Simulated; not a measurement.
# Zn2YCl, BLYP: a self-consistent calculation at fixed positions

Program: an electronic-structure code (development build), plane waves with its own PAW datasets. The cell is a known structure type with other elements put in, then strained and with its atoms displaced. It was generated, and needn't be a real material.

## Input

Lengths are in Å, energies in eV and positions fractional. Keys for the starting density, mixing and convergence are left out.

```yaml
crystal:
  lattice:
    - [0.134679, 3.284293, 3.210399]
    - [3.384213, -0.089761, 3.434839]
    - [3.309283, 3.433802, -0.014831]
  atoms:
    - { symbol: Zn, position: [0.237884, 0.239853, 0.271229] }
    - { symbol: Zn, position: [0.760439, 0.737191, 0.70276] }
    - { symbol: "Y", position: [0.501165, 0.526576, 0.511849] }
    - { symbol: Cl, position: [0.992216, 0.019761, 0.021547] }
kpoints:
  mp_grid: { grid: [5, 5, 5], shift: [0.5, 0.5, 0.5] }
magnetization:
  spin_polarized: false
scf:
  occupations: { method: fermi_dirac }
  lower_state_search: "off"
hamiltonian:
  pseudopotentials: { kind: paw }
  xc: blyp
basis:
  ecutwfc: 420
```

## Result

- Free energy: -11602.0418 eV per cell, -2900.5105 eV per atom (its zero depends on the PAW datasets)
- Energy extrapolated to zero smearing: -11601.9965 eV per cell
- Valence electrons: 42
- k-points at the start of the run: 63
- Spin: not polarised

Electrons near each atom are the smooth valence density's integral over a sphere (radii in Å: Zn 1.40, Y 1.40, Cl 1.28). The spheres may overlap, only waves up to 11 Å⁻¹ are summed, and the values aren't ionic charges.

| Atom | Electrons |
|---|---|
| Zn 1 | 11.33 |
| Zn 2 | 11.38 |
| Y 3 | 9.07 |
| Cl 4 | 6.24 |

Long-wave Fourier components of the smooth valence density, as its integral over the cell times exp(-iG·r), in electrons:

| h k l | d, Å | Re | Im |
|---|---|---|---|
| 0 1 0 | 4.000 | -2.33 | 0.59 |
| 0 0 1 | 3.878 | -6.23 | -0.43 |
| 1 1 1 | 3.865 | 0.87 | 1.21 |
| 1 0 0 | 3.656 | -0.60 | 0.27 |
| 1 0 1 | 3.397 | -7.79 | -2.40 |
| 1 1 0 | 3.319 | -8.04 | -2.72 |
| 0 1 1 | 3.274 | -7.69 | -5.05 |
| 0 1 -1 | 2.464 | 21.3 | -0.50 |
| 1 2 1 | 2.409 | 20.0 | 0.96 |
| 1 1 2 | 2.383 | 19.1 | 1.21 |
| 1 -1 0 | 2.333 | 20.2 | 0.03 |
| 2 1 1 | 2.293 | 19.5 | 1.07 |
| 1 0 -1 | 2.259 | 19.0 | -0.40 |
| 1 -1 1 | 2.079 | -3.21 | -0.19 |

This state isn't known to be the ground state.
